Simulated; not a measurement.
# GaTi3O12Ba4, PBE +U: a self-consistent calculation at fixed positions

Program: an electronic-structure code (development build), plane waves with its own PAW datasets. The cell is a crystal's, with a point defect. It was generated, and needn't be a real material.

## Input

Lengths are in Å, energies in eV and positions fractional. Keys for the starting density, mixing and convergence are left out.

```yaml
crystal:
  lattice:
    - [4.02344894, 4.02344894, 0.0]
    - [-4.02344894, 4.02344894, 0.0]
    - [0.0, 0.0, 8.04689787]
  atoms:
    - { symbol: Ga, position: [0.0, 0.0, 0.0] }
    - { symbol: Ti, position: [0.0, 0.0, 0.5] }
    - { symbol: Ti, position: [0.5, 0.5, 0.0] }
    - { symbol: Ti, position: [0.5, 0.5, 0.5] }
    - { symbol: O, position: [0.266852339, 0.733147661, 0.0] }
    - { symbol: O, position: [0.25, 0.75, 0.5] }
    - { symbol: O, position: [0.733147661, 0.266852339, 0.0] }
    - { symbol: O, position: [0.75, 0.25, 0.5] }
    - { symbol: O, position: [0.266852339, 0.266852339, 0.0] }
    - { symbol: O, position: [0.25, 0.25, 0.5] }
    - { symbol: O, position: [0.733147661, 0.733147661, 0.0] }
    - { symbol: O, position: [0.75, 0.75, 0.5] }
    - { symbol: O, position: [0.0, 0.0, 0.266852339] }
    - { symbol: O, position: [0.0, 0.0, 0.733147661], spin: 1.0 }
    - { symbol: O, position: [0.5, 0.5, 0.25] }
    - { symbol: O, position: [0.5, 0.5, 0.75] }
    - { symbol: Ba, position: [0.5, 0.0, 0.25] }
    - { symbol: Ba, position: [0.5, 0.0, 0.75] }
    - { symbol: Ba, position: [0.0, 0.5, 0.25] }
    - { symbol: Ba, position: [0.0, 0.5, 0.75] }
kpoints:
  mp_grid: { grid: [3, 3, 3], shift: [0.0, 0.0, 0.5] }
magnetization:
  spin_polarized: true
scf:
  occupations: { method: gaussian, width: 0.099 }
hamiltonian:
  pseudopotentials: { kind: paw }
  xc: pbe
  hubbard:
    projectors: all-electron-ortho-atomic
    sites: [{ species: O, l: p, u_eff: 8.04 }]
basis:
  ecutwfc: 420
```

## Result

- Free energy: -41880.8069 eV per cell, -2094.0403 eV per atom (its zero depends on the PAW datasets)
- Energy extrapolated to zero smearing: -41880.8069 eV per cell
- Valence electrons: 161
- k-points at the start of the run: 14 (the crystal's symmetry wasn't imposed)
- Spin: collinear
- Total spin moment of the cell: about 1.0 μB

Electrons near each atom are the smooth valence density's integral over a sphere (radii in Å: Ga 1.40, Ti 1.40, O 0.95, Ba 1.40). The spheres may overlap, only waves up to 11 Å⁻¹ are summed, and the values aren't ionic charges. The spin moments are the program's own, from other spheres that don't overlap.

| Atom | Electrons | Spin moment, μB |
|---|---|---|
| Ga 1 | 11.87 | 0.00 |
| Ti 2 | 11.80 | 0.00 |
| Ti 3 | 12.24 | -0.02 |
| Ti 4 | 11.39 | -0.02 |
| O 5 | 5.81 | 0.00 |
| O 6 | 5.80 | 0.00 |
| O 7 | 5.81 | 0.00 |
| O 8 | 5.80 | 0.00 |
| O 9 | 5.80 | 0.03 |
| O 10 | 5.80 | 0.03 |
| O 11 | 5.80 | 0.03 |
| O 12 | 5.80 | 0.03 |
| O 13 | 5.81 | 0.00 |
| O 14 | 5.80 | 0.01 |
| O 15 | 5.58 | 0.77 |
| O 16 | 5.79 | -0.01 |
| Ba 17 | 7.39 | 0.01 |
| Ba 18 | 7.39 | 0.00 |
| Ba 19 | 7.39 | 0.01 |
| Ba 20 | 7.39 | 0.00 |

Long-wave Fourier components of the smooth valence density, as its integral over the cell times exp(-iG·r), in electrons:

| h k l | d, Å | Re | Im |
|---|---|---|---|
| 0 0 1 | 8.047 | 0.03 | 0.25 |
| 0 1 0 | 5.690 | -0.82 | 0.00 |
| 1 0 0 | 5.690 | -0.82 | 0.00 |
| 0 1 1 | 4.646 | -2.04 | -0.31 |
| 0 1 -1 | 4.646 | -2.04 | 0.31 |
| 1 0 1 | 4.646 | -2.04 | -0.31 |
| 1 0 -1 | 4.646 | -2.04 | 0.31 |
| 1 1 0 | 4.023 | 35.7 | 0.00 |
| 1 -1 0 | 4.023 | 35.4 | 0.00 |
| 0 0 2 | 4.023 | 36.2 | -0.02 |
| 1 1 1 | 3.599 | 0.88 | 0.16 |
| 1 1 -1 | 3.599 | 0.88 | -0.16 |
| 1 -1 1 | 3.599 | 0.88 | 0.28 |
| 1 -1 -1 | 3.599 | 0.88 | -0.28 |

A later search on this cell and these settings reached a lower state, so the state above isn't the ground state.
